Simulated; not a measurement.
# Sb6Y8, revPBE: a self-consistent calculation at fixed positions

Program: an electronic-structure code (development build), plane waves with its own PAW datasets. The cell is a slab in vacuum. It was generated, and needn't be a real material.

## Input

Lengths are in Å, energies in eV and positions fractional. Keys for the starting density, mixing and convergence are left out.

```yaml
crystal:
  lattice:
    - [8.20459, 0.0, 0.0]
    - [-2.685359, 7.70301, 0.0]
    - [0.0, 0.0, 23.30731597]
  atoms:
    - { symbol: Sb, position: [0.972807, 0.825168, 0.59357181] }
    - { symbol: Sb, position: [0.380229, 0.191724, 0.48658933] }
    - { symbol: Sb, position: [0.076582, 0.678654, 0.37447062] }
    - { symbol: Sb, position: [0.394545, 0.69432, 0.63530764] }
    - { symbol: Sb, position: [0.926146, 0.350016, 0.51880272] }
    - { symbol: Sb, position: [0.592329, 0.692142, 0.4404855] }
    - { symbol: "Y", position: [0.005387, 0.970856, 0.45584939] }
    - { symbol: "Y", position: [0.628834, 0.528317, 0.54846698] }
    - { symbol: "Y", position: [0.256309, 0.411366, 0.40625587] }
    - { symbol: "Y", position: [0.456451, 0.970469, 0.36469236] }
    - { symbol: "Y", position: [0.624472, 0.001075, 0.55859065] }
    - { symbol: "Y", position: [0.207687, 0.196974, 0.5980271] }
    - { symbol: "Y", position: [0.247481, 0.742583, 0.50299778] }
    - { symbol: "Y", position: [0.772897, 0.421179, 0.41582994] }
kpoints:
  mp_grid: { grid: [3, 3, 1], shift: [0.0, 0.0, 0.0] }
magnetization:
  spin_polarized: false
scf:
  occupations: { method: cold, width: 0.0332 }
  lower_state_search: "off"
hamiltonian:
  pseudopotentials: { kind: paw }
  xc: revpbe
efield:
  axis: 3
  dipole_correction: true
basis:
  ecutwfc: 420
```

## Result

- Free energy: -69776.4458 eV per cell, -4984.0318 eV per atom (its zero depends on the PAW datasets)
- Energy extrapolated to zero smearing: -69776.4468 eV per cell
- Valence electrons: 178
- k-points at the start of the run: 5
- Spin: not polarised

Electrons near each atom are the smooth valence density's integral over a sphere (radii in Å: Sb 1.40, Y 1.40). The spheres may overlap, only waves up to 11 Å⁻¹ are summed, and the values aren't ionic charges.

| Atom | Electrons |
|---|---|
| Sb 1 | 13.09 |
| Sb 2 | 13.22 |
| Sb 3 | 13.22 |
| Sb 4 | 13.00 |
| Sb 5 | 13.16 |
| Sb 6 | 13.23 |
| Y 7 | 8.75 |
| Y 8 | 8.80 |
| Y 9 | 8.80 |
| Y 10 | 8.65 |
| Y 11 | 8.71 |
| Y 12 | 8.74 |
| Y 13 | 8.78 |
| Y 14 | 8.86 |

Long-wave Fourier components of the smooth valence density, as its integral over the cell times exp(-iG·r), in electrons:

| h k l | d, Å | Re | Im |
|---|---|---|---|
| 0 0 1 | 23.307 | -152 | -5.00 |
| 0 0 2 | 11.654 | 88.7 | 6.94 |
| 0 0 3 | 7.769 | -22.1 | -5.16 |
| 1 0 0 | 7.747 | -3.44 | -16.2 |
| 0 1 0 | 7.703 | -7.60 | 22.8 |
| 1 0 1 | 7.352 | 2.27 | 8.02 |
| 1 0 -1 | 7.352 | 1.83 | 12.3 |
| 0 1 1 | 7.314 | 4.65 | -8.01 |
| 0 1 -1 | 7.314 | 8.42 | -20.1 |
| 1 -1 0 | 6.669 | -2.48 | -6.34 |
| 1 0 2 | 6.452 | 1.05 | 3.85 |
| 1 0 -2 | 6.452 | -0.31 | 2.32 |
| 0 1 2 | 6.426 | -2.16 | -17.6 |
| 0 1 -2 | 6.426 | -5.30 | 5.48 |

This state isn't known to be the ground state.
